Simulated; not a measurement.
# P2Sr2Ag2, r2SCAN: a self-consistent calculation at fixed positions

Program: an electronic-structure code (development build), plane waves with its own PAW datasets. The cell matches entry 7209350 of the Crystallography Open Database, at 1.025 times its volume per atom.

## Input

Lengths are in Å, energies in eV and positions fractional. Keys for the starting density, mixing and convergence are left out.

```yaml
crystal:
  lattice:
    - [4.445892, 0.0, 0.0]
    - [-2.222946, 3.85026, 0.0]
    - [0.0, 0.0, 8.298864]
  atoms:
    - { symbol: P, position: [0.3333, 0.6667, 0.25] }
    - { symbol: P, position: [0.6666, 0.3333, 0.75] }
    - { symbol: Sr, position: [0.0, 0.0, 0.0] }
    - { symbol: Sr, position: [0.0, 0.0, 0.5] }
    - { symbol: Ag, position: [0.3333, 0.6667, 0.75] }
    - { symbol: Ag, position: [0.6666, 0.3333, 0.25] }
kpoints:
  mp_grid: { grid: [5, 5, 2], shift: [0.0, 0.0, 0.5] }
magnetization:
  spin_polarized: false
scf:
  occupations: { method: cold, width: 0.0155 }
  lower_state_search: "off"
hamiltonian:
  pseudopotentials: { kind: paw }
  xc: r2scan
basis:
  ecutwfc: 500
```

## Result

- Free energy: -23841.7574 eV per cell, -3973.6262 eV per atom (its zero depends on the PAW datasets)
- Energy extrapolated to zero smearing: -23841.7574 eV per cell
- Valence electrons: 68
- k-points at the start of the run: 9
- Spin: not polarised

Electrons near each atom are the smooth valence density's integral over a sphere (radii in Å: P 1.39, Sr 1.40, Ag 1.40). The spheres may overlap, only waves up to 11 Å⁻¹ are summed, and the values aren't ionic charges.

| Atom | Electrons |
|---|---|
| P 1 | 4.52 |
| P 2 | 4.52 |
| Sr 3 | 8.01 |
| Sr 4 | 8.01 |
| Ag 5 | 18.19 |
| Ag 6 | 18.19 |

Long-wave Fourier components of the smooth valence density, as its integral over the cell times exp(-iG·r), in electrons:

| h k l | d, Å | Re | Im |
|---|---|---|---|
| 0 0 2 | 4.149 | -23.9 | 0.00 |
| 0 1 0 | 3.850 | -5.66 | 0.00 |
| 1 0 0 | 3.850 | -5.67 | -0.01 |
| 1 -1 0 | 3.850 | -5.67 | -0.01 |
| 0 1 1 | 3.493 | -19.9 | 0.00 |
| 0 1 -1 | 3.493 | 19.9 | 0.00 |
| 1 0 1 | 3.493 | 19.9 | 0.01 |
| 1 0 -1 | 3.493 | -19.9 | -0.01 |
| 1 -1 1 | 3.493 | -19.9 | -0.01 |
| 1 -1 -1 | 3.493 | 19.9 | 0.01 |
| 0 1 2 | 2.822 | 22.2 | 0.00 |
| 0 1 -2 | 2.822 | 22.2 | 0.00 |
| 1 0 2 | 2.822 | 22.2 | 0.00 |
| 1 0 -2 | 2.822 | 22.2 | 0.00 |

This state isn't known to be the ground state.
